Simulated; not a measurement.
# Cl4Cd2, LDA: a self-consistent calculation at fixed positions

Program: an electronic-structure code (development build), plane waves with its own PAW datasets. The cell is a known structure type with other elements put in, at an estimated volume. It was generated, and needn't be a real material.

## Input

Lengths are in Å, energies in eV and positions fractional. Keys for the starting density, mixing and convergence are left out.

```yaml
crystal:
  lattice:
    - [1.916275, 3.319085, 0.0]
    - [-1.916275, 3.319085, 0.0]
    - [0.0, 0.0, 12.080469]
  atoms:
    - { symbol: Cl, position: [0.3333, 0.3334, 0.0] }
    - { symbol: Cl, position: [0.6666, 0.6667, 0.5] }
    - { symbol: Cd, position: [0.3333, 0.3334, 0.375] }
    - { symbol: Cd, position: [0.6666, 0.6667, 0.875] }
    - { symbol: Cl, position: [0.0, 0.0, 0.25] }
    - { symbol: Cl, position: [0.0, 0.0, 0.75] }
kpoints:
  mp_grid: { grid: [5, 5, 2], shift: [0.0, 0.0, 0.5] }
magnetization:
  spin_polarized: false
scf:
  occupations: { method: fermi_dirac, width: 0.0118 }
  lower_state_search: "off"
hamiltonian:
  pseudopotentials: { kind: paw }
  xc: lda
basis:
  ecutwfc: 420
```

## Result

- Free energy: -20418.1795 eV per cell, -3403.0299 eV per atom (its zero depends on the PAW datasets)
- Energy extrapolated to zero smearing: -20418.1795 eV per cell
- Valence electrons: 68
- k-points at the start of the run: 15
- Spin: not polarised

Electrons near each atom are the smooth valence density's integral over a sphere (radii in Å: Cl 1.28, Cd 1.40). The spheres may overlap, only waves up to 11 Å⁻¹ are summed, and the values aren't ionic charges.

| Atom | Electrons |
|---|---|
| Cl 1 | 6.14 |
| Cl 2 | 6.14 |
| Cd 3 | 18.58 |
| Cd 4 | 18.58 |
| Cl 5 | 6.14 |
| Cl 6 | 6.14 |

Long-wave Fourier components of the smooth valence density, as the integral over the cell of the density times exp(-iG·r), in electrons:

| h k l | d, Å | Re | Im |
|---|---|---|---|
| 0 0 2 | 6.040 | 0.00 | 35.4 |
| 1 0 0 | 3.319 | -10.3 | -0.01 |
| 0 1 0 | 3.319 | -10.3 | 0.01 |
| 1 1 0 | 3.319 | -10.3 | 0.00 |
| 1 0 1 | 3.200 | -17.1 | 10.5 |
| 1 0 -1 | 3.200 | 17.1 | 10.5 |
| 0 1 1 | 3.200 | -17.1 | 10.5 |
| 0 1 -1 | 3.200 | 17.1 | 10.5 |
| 1 1 1 | 3.200 | 17.1 | -10.5 |
| 1 1 -1 | 3.200 | -17.1 | -10.5 |
| 0 0 4 | 3.020 | -13.0 | 0.00 |
| 1 0 2 | 2.909 | -9.98 | -13.1 |
| 1 0 -2 | 2.909 | -9.98 | 13.1 |
| 0 1 2 | 2.909 | -9.98 | -13.1 |

This state isn't known to be the ground state.
